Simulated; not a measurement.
# PdCa, a composed functional: a self-consistent calculation at fixed positions

Program: an electronic-structure code (development build), plane waves with its own PAW datasets. The cell is a known structure type with other elements put in, at an estimated volume. It was generated, and needn't be a real material.

## Input

Lengths are in Å, energies in eV and positions fractional. Keys for the starting density, mixing and convergence are left out.

```yaml
crystal:
  lattice:
    - [3.42529, 0.0, 0.0]
    - [0.0, 3.42529, 0.0]
    - [0.0, 0.0, 3.42529]
  atoms:
    - { symbol: Pd, position: [0.0, 0.0, 0.0] }
    - { symbol: Ca, position: [0.5, 0.5, 0.5] }
kpoints:
  mp_grid: { grid: [3, 3, 3], shift: [0, 0, 0] }
magnetization:
  spin_polarized: false
scf:
  occupations: { method: fermi_dirac }
hamiltonian:
  pseudopotentials: { kind: paw }
  xc: { preset: r2scan0, exx: 0.258 }
basis:
  ecutwfc: 500
```

## Result

The hybrid ran on the mesh above. Its free energy and density were then corrected to a 5×5×5 mesh, by adding the change that an r2SCAN run showed between the two meshes.

- Free energy: -8807.6370 eV per cell, -4403.8185 eV per atom (its zero depends on the PAW datasets)
- Valence electrons: 28
- k-points at the start of the run: 4
- Spin: not polarised

Electrons near each atom are the smooth valence density's integral over a sphere (radii in Å: Pd 1.40, Ca 1.40). The spheres may overlap, only waves up to 11 Å⁻¹ are summed, and the values aren't ionic charges.

| Atom | Electrons |
|---|---|
| Pd 1 | 17.36 |
| Ca 2 | 8.56 |

Long-wave Fourier components of the smooth valence density, as its integral over the cell times exp(-iG·r), in electrons:

| h k l | d, Å | Re | Im |
|---|---|---|---|
| 0 0 1 | 3.425 | 6.72 | 0.00 |
| 0 1 0 | 3.425 | 6.72 | 0.00 |
| 1 0 0 | 3.425 | 6.72 | 0.00 |
| 0 1 1 | 2.422 | 14.1 | 0.00 |
| 0 1 -1 | 2.422 | 14.1 | 0.00 |
| 1 0 1 | 2.422 | 14.1 | 0.00 |
| 1 0 -1 | 2.422 | 14.1 | 0.00 |
| 1 1 0 | 2.422 | 14.1 | 0.00 |
| 1 -1 0 | 2.422 | 14.1 | 0.00 |
| 1 1 1 | 1.978 | 3.68 | 0.00 |
| 1 1 -1 | 1.978 | 3.68 | 0.00 |
| 1 -1 1 | 1.978 | 3.68 | 0.00 |
| 1 -1 -1 | 1.978 | 3.68 | 0.00 |
| 0 0 2 | 1.713 | 8.40 | 0.00 |

This state isn't known to be the ground state.
